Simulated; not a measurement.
# S4Nb2, PBE: a self-consistent calculation at fixed positions

Program: an electronic-structure code (development build), plane waves with its own PAW datasets. The cell matches entry 1538044 of the Crystallography Open Database, at 1.026 times its volume per atom.

## Input

Lengths are in Å, energies in eV and positions fractional. Keys for the starting density, mixing and convergence are left out.

```yaml
crystal:
  lattice:
    - [1.679071, 0.96941391, 5.98347287]
    - [-3.358142, 1.93882782, 11.96694575]
    - [0.0, -1.93882782, 5.98347287]
  atoms:
    - { symbol: S, position: [0.25, 0.125, 0.25], spin: 0.0 }
    - { symbol: S, position: [0.25, 0.625, 0.25], spin: 0.0 }
    - { symbol: S, position: [0.75, 0.375, 0.75], spin: 0.0 }
    - { symbol: S, position: [0.75, 0.875, 0.75], spin: 0.0 }
    - { symbol: Nb, position: [0.0, 0.0, 0.0], spin: 1.0 }
    - { symbol: Nb, position: [0.0, 0.5, 0.0], spin: -1.0 }
kpoints:
  mp_grid: { grid: [6, 3, 6], shift: [0.0, 0.0, 0.0] }
magnetization:
  spin_polarized: true
scf:
  occupations: { method: tetrahedron }
hamiltonian:
  pseudopotentials: { kind: paw }
  xc: pbe
basis:
  ecutwfc: 420
```

## Result

- Free energy: -12718.8032 eV per cell, -2119.8005 eV per atom (its zero depends on the PAW datasets)
- Valence electrons: 50
- k-points at the start of the run: 34
- Spin: collinear, with every site's spin moment under 0.01 μB

Electrons near each atom are the smooth valence density's integral over a sphere (radii in Å: S 1.32, Nb 1.40). The spheres may overlap, only waves up to 11 Å⁻¹ are summed, and the values aren't ionic charges.

| Atom | Electrons |
|---|---|
| S 1 | 5.47 |
| S 2 | 5.47 |
| S 3 | 5.47 |
| S 4 | 5.47 |
| Nb 5 | 11.53 |
| Nb 6 | 11.53 |

Long-wave Fourier components of the smooth valence density, as the integral over the cell of the density times exp(-iG·r), in electrons:

| h k l | d, Å | Re | Im |
|---|---|---|---|
| 1 2 1 | 5.984 | 21.4 | 0.00 |
| 2 4 2 | 2.992 | 2.95 | 0.00 |
| 1 0 0 | 2.871 | 12.8 | 0.00 |
| 0 0 1 | 2.871 | 12.8 | 0.00 |
| 0 2 0 | 2.871 | 12.8 | 0.00 |
| 0 2 1 | 2.767 | 3.23 | 0.00 |
| 1 2 0 | 2.767 | 3.23 | 0.00 |
| 1 0 1 | 2.767 | 3.24 | 0.00 |
| 2 2 1 | 2.441 | 17.0 | 0.00 |
| 1 2 2 | 2.441 | 17.0 | 0.00 |
| 1 4 1 | 2.441 | 17.0 | 0.00 |
| 2 4 1 | 2.260 | 8.95 | 0.00 |
| 1 4 2 | 2.260 | 8.95 | 0.00 |
| 2 2 2 | 2.260 | 8.97 | 0.00 |

This state isn't known to be the ground state.
